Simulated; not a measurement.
# S6Ba2MoCo, r2SCAN +U: a self-consistent calculation at fixed positions

Program: an electronic-structure code (development build), plane waves with its own PAW datasets. The cell is a known structure type with other elements put in, then strained and with its atoms displaced. It was generated, and needn't be a real material.

## Input

Lengths are in Å, energies in eV and positions fractional. Keys for the starting density, mixing and convergence are left out.

```yaml
crystal:
  lattice:
    - [0.007077, 4.733117, 4.730477]
    - [4.717279, 0.004779, 4.732776]
    - [4.712621, 4.730758, 0.009436]
  atoms:
    - { symbol: S, position: [0.776895, 0.238662, 0.266737] }
    - { symbol: S, position: [0.278049, 0.764078, 0.219695] }
    - { symbol: S, position: [0.309806, 0.728619, 0.739325] }
    - { symbol: S, position: [0.746096, 0.272753, 0.747773] }
    - { symbol: S, position: [0.210139, 0.292012, 0.78606] }
    - { symbol: S, position: [0.778412, 0.729378, 0.239792] }
    - { symbol: Ba, position: [0.250479, 0.262344, 0.230982] }
    - { symbol: Ba, position: [0.756047, 0.745033, 0.717574] }
    - { symbol: Mo, position: [0.483921, 0.506039, 0.476697], spin: 2.0 }
    - { symbol: Co, position: [0.996756, 0.974022, 0.994481], spin: -3.0 }
kpoints:
  mp_grid: { grid: [4, 4, 4], shift: [0.5, 0.5, 0.5] }
magnetization:
  spin_polarized: true
scf:
  occupations: { method: fermi_dirac }
hamiltonian:
  pseudopotentials: { kind: paw }
  xc: r2scan
  hubbard:
    projectors: all-electron-ortho-atomic
    sites:
      - { species: Co, l: d, u_eff: 2.54 }
      - { species: Mo, l: d, u_eff: 1.92 }
    double_counting: amf
basis:
  ecutwfc: 500
```

## Result

- Free energy: -27474.9897 eV per cell, -2747.4990 eV per atom (its zero depends on the PAW datasets)
- Energy extrapolated to zero smearing: -27474.9433 eV per cell
- Valence electrons: 87
- k-points at the start of the run: 32
- Spin: collinear
- Total spin moment of the cell: about -3.1 μB

Electrons near each atom are the smooth valence density's integral over a sphere (radii in Å: S 1.32, Ba 1.40, Mo 1.40, Co 1.39). The spheres may overlap, only waves up to 11 Å⁻¹ are summed, and the values aren't ionic charges. The spin moments are the program's own, from other spheres that don't overlap.

| Atom | Electrons | Spin moment, μB |
|---|---|---|
| S 1 | 5.46 | 0.01 |
| S 2 | 5.54 | -0.02 |
| S 3 | 5.50 | 0.00 |
| S 4 | 5.41 | 0.01 |
| S 5 | 5.44 | 0.01 |
| S 6 | 5.52 | -0.02 |
| Ba 7 | 7.36 | 0.00 |
| Ba 8 | 7.38 | 0.00 |
| Mo 9 | 12.89 | -0.41 |
| Co 10 | 16.43 | -2.28 |

Long-wave Fourier components of the smooth valence density, as its integral over the cell times exp(-iG·r), in electrons:

| h k l | d, Å | Re | Im |
|---|---|---|---|
| 1 1 1 | 5.461 | 3.66 | 1.36 |
| 0 1 0 | 5.454 | 0.49 | 3.02 |
| 1 0 0 | 5.450 | 4.30 | -0.32 |
| 0 0 1 | 5.447 | 4.79 | -1.13 |
| 1 0 1 | 4.729 | 21.1 | -1.43 |
| 1 1 0 | 4.727 | 21.1 | 1.07 |
| 0 1 1 | 4.711 | 21.0 | 0.29 |
| 2 1 1 | 3.346 | 21.9 | 5.38 |
| 1 2 1 | 3.341 | 22.4 | 7.52 |
| 0 1 -1 | 3.341 | 23.0 | 0.64 |
| 1 1 2 | 3.339 | 21.8 | 8.64 |
| 1 -1 0 | 3.337 | 23.0 | 1.97 |
| 1 0 -1 | 3.333 | 23.6 | -2.22 |
| 2 1 2 | 2.853 | 4.35 | -0.07 |

This state isn't known to be the ground state.
